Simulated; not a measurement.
# Er3Sr3O6, a composed functional: a self-consistent calculation at fixed positions

Program: an electronic-structure code (development build), plane waves with its own PAW datasets. The cell is a known structure type with other elements put in, at an estimated volume. It was generated, and needn't be a real material.

## Input

Lengths are in Å, energies in eV and positions fractional. Keys for the starting density, mixing and convergence are left out.

```yaml
crystal:
  lattice:
    - [3.777969, 0.0, 0.0]
    - [-1.888984, 3.271822, 0.0]
    - [0.0, 0.0, 18.717347]
  atoms:
    - { symbol: Er, position: [0.375, 0.0, 0.6667] }
    - { symbol: Er, position: [0.0, 0.375, 0.33337] }
    - { symbol: Er, position: [0.625, 0.625, 3.0e-05] }
    - { symbol: Sr, position: [0.371, 0.0, 0.1667] }
    - { symbol: Sr, position: [0.0, 0.371, 0.83337] }
    - { symbol: Sr, position: [0.629, 0.629, 0.50003] }
    - { symbol: O, position: [0.631, 0.628, 0.103] }
    - { symbol: O, position: [0.372, 0.003, 0.76967] }
    - { symbol: O, position: [0.997, 0.369, 0.43633] }
    - { symbol: O, position: [0.628, 0.631, 0.897] }
    - { symbol: O, position: [0.003, 0.372, 0.23033] }
    - { symbol: O, position: [0.369, 0.997, 0.56367] }
kpoints:
  mp_grid: { grid: [6, 6, 1], shift: [0.0, 0.0, 0.0] }
magnetization:
  spin_polarized: false
scf:
  occupations: { method: fermi_dirac }
  lower_state_search: "off"
hamiltonian:
  pseudopotentials: { kind: paw }
  xc:
    exchange: { pbe: { weight: 1.0, kappa: 0.857, mu: 0.1395 } }
    correlation: { pbe: { weight: 1.0, beta: 0.0331 } }
total_charge: 2
basis:
  ecutwfc: 420
```

## Result

- Free energy: -49952.7122 eV per cell, -4162.7260 eV per atom (its zero depends on the PAW datasets)
- Energy extrapolated to zero smearing: -49951.9905 eV per cell
- Valence electrons: 130
- k-points at the start of the run: 8
- Spin: not polarised

Electrons near each atom are the smooth valence density's integral over a sphere (radii in Å: Er 1.40, Sr 1.40, O 0.95). The spheres may overlap, only waves up to 11 Å⁻¹ are summed, and the values aren't ionic charges.

| Atom | Electrons |
|---|---|
| Er 1 | 20.52 |
| Er 2 | 20.52 |
| Er 3 | 20.52 |
| Sr 4 | 8.15 |
| Sr 5 | 8.15 |
| Sr 6 | 8.15 |
| O 7 | 5.66 |
| O 8 | 5.66 |
| O 9 | 5.66 |
| O 10 | 5.66 |
| O 11 | 5.66 |
| O 12 | 5.66 |

Long-wave Fourier components of the smooth valence density, as its integral over the cell times exp(-iG·r), in electrons:

| h k l | d, Å | Re | Im |
|---|---|---|---|
| 0 0 3 | 6.239 | 21.4 | -0.02 |
| 1 0 0 | 3.272 | -11.9 | 0.00 |
| 0 1 0 | 3.272 | -11.9 | 0.00 |
| 1 -1 0 | 3.272 | -11.9 | 0.00 |
| 0 1 1 | 3.223 | -26.0 | 45.0 |
| 0 1 -1 | 3.223 | -4.28 | -7.41 |
| 1 0 1 | 3.223 | -4.28 | -7.41 |
| 1 0 -1 | 3.223 | -26.0 | 45.0 |
| 1 -1 1 | 3.223 | 52.0 | -0.01 |
| 1 -1 -1 | 3.223 | 8.55 | 0.00 |
| 0 0 6 | 3.120 | 38.1 | -0.07 |
| 0 1 2 | 3.088 | -5.07 | -8.78 |
| 0 1 -2 | 3.088 | -32.7 | 56.6 |
| 1 0 2 | 3.088 | -32.7 | 56.6 |

This state isn't known to be the ground state.
